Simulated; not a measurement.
# O4N4Co4, PBE +U: a self-consistent calculation at fixed positions

Program: an electronic-structure code (development build), plane waves with its own PAW datasets. The cell is a known structure type with other elements put in, at an estimated volume. It was generated, and needn't be a real material.

## Input

Lengths are in Å, energies in eV and positions fractional. Keys for the starting density, mixing and convergence are left out.

```yaml
crystal:
  lattice:
    - [4.67417162, 0.0, 0.0]
    - [0.0, 4.73342145, 0.0]
    - [-0.86738326, 0.0, 4.8062615]
  atoms:
    - { symbol: O, position: [0.0636, 0.3244, 0.3476], spin: 0.0 }
    - { symbol: O, position: [0.9364, 0.8244, 0.1524], spin: 0.0 }
    - { symbol: O, position: [0.9364, 0.6756, 0.6524], spin: 0.0 }
    - { symbol: O, position: [0.0636, 0.1756, 0.8476], spin: 0.0 }
    - { symbol: "N", position: [0.4402, 0.7546, 0.4782], spin: 0.0 }
    - { symbol: "N", position: [0.5598, 0.2546, 0.0218], spin: 0.0 }
    - { symbol: "N", position: [0.5598, 0.2454, 0.5218], spin: 0.0 }
    - { symbol: "N", position: [0.4402, 0.7454, 0.9782], spin: 0.0 }
    - { symbol: Co, position: [0.2911, 0.0472, 0.2151], spin: 3.0 }
    - { symbol: Co, position: [0.7089, 0.5472, 0.2849], spin: 3.0 }
    - { symbol: Co, position: [0.7089, 0.9528, 0.7849], spin: -3.0 }
    - { symbol: Co, position: [0.2911, 0.4528, 0.7151], spin: -3.0 }
kpoints:
  mp_grid: { grid: [4, 4, 4], shift: [0.5, 0.5, 0.0] }
magnetization:
  spin_polarized: true
scf:
  occupations: { method: fermi_dirac, width: 0.0451 }
hamiltonian:
  pseudopotentials: { kind: paw }
  xc: pbe
  hubbard:
    projectors: all-electron-ortho-atomic
    sites: [{ species: Co, l: d, u: 7.73, j: 0.81 }]
basis:
  ecutwfc: 420
```

## Result

- Free energy: -24279.0101 eV per cell, -2023.2508 eV per atom (its zero depends on the PAW datasets)
- Energy extrapolated to zero smearing: -24278.9931 eV per cell
- Valence electrons: 112
- k-points at the start of the run: 16
- Spin: collinear
- Total spin moment of the cell: about -0.4 μB

Electrons near each atom are the smooth valence density's integral over a sphere (radii in Å: O 0.95, N 1.02, Co 1.39). The spheres may overlap, only waves up to 11 Å⁻¹ are summed, and the values aren't ionic charges. The spin moments are the program's own, from other spheres that don't overlap.

| Atom | Electrons | Spin moment, μB |
|---|---|---|
| O 1 | 5.57 | 0.68 |
| O 2 | 5.57 | 0.68 |
| O 3 | 5.57 | 0.68 |
| O 4 | 5.57 | 0.68 |
| N 5 | 4.71 | 1.00 |
| N 6 | 4.71 | 1.00 |
| N 7 | 4.71 | 1.00 |
| N 8 | 4.71 | 1.00 |
| Co 9 | 17.73 | -1.89 |
| Co 10 | 17.73 | -1.89 |
| Co 11 | 17.73 | -1.89 |
| Co 12 | 17.73 | -1.89 |

Long-wave Fourier components of the smooth valence density, as its integral over the cell times exp(-iG·r), in electrons:

| h k l | d, Å | Re | Im |
|---|---|---|---|
| 1 0 0 | 4.600 | -11.1 | 0.00 |
| 0 1 1 | 3.373 | 15.3 | 0.00 |
| 0 1 -1 | 3.373 | 15.3 | 0.00 |
| 1 1 0 | 3.299 | -15.8 | 0.00 |
| 1 -1 0 | 3.299 | 15.8 | 0.00 |
| 1 1 -1 | 2.897 | 43.3 | 0.00 |
| 1 -1 -1 | 2.897 | 43.3 | 0.00 |
| 1 1 1 | 2.571 | -37.4 | 0.00 |
| 1 -1 1 | 2.571 | -37.4 | 0.00 |
| 0 0 2 | 2.403 | -34.5 | 0.00 |
| 0 2 0 | 2.367 | 17.0 | 0.00 |
| 1 0 -2 | 2.305 | 7.83 | 0.00 |
| 2 0 0 | 2.300 | -19.8 | 0.00 |
| 0 1 2 | 2.143 | 3.49 | 0.00 |

This state isn't known to be the ground state.
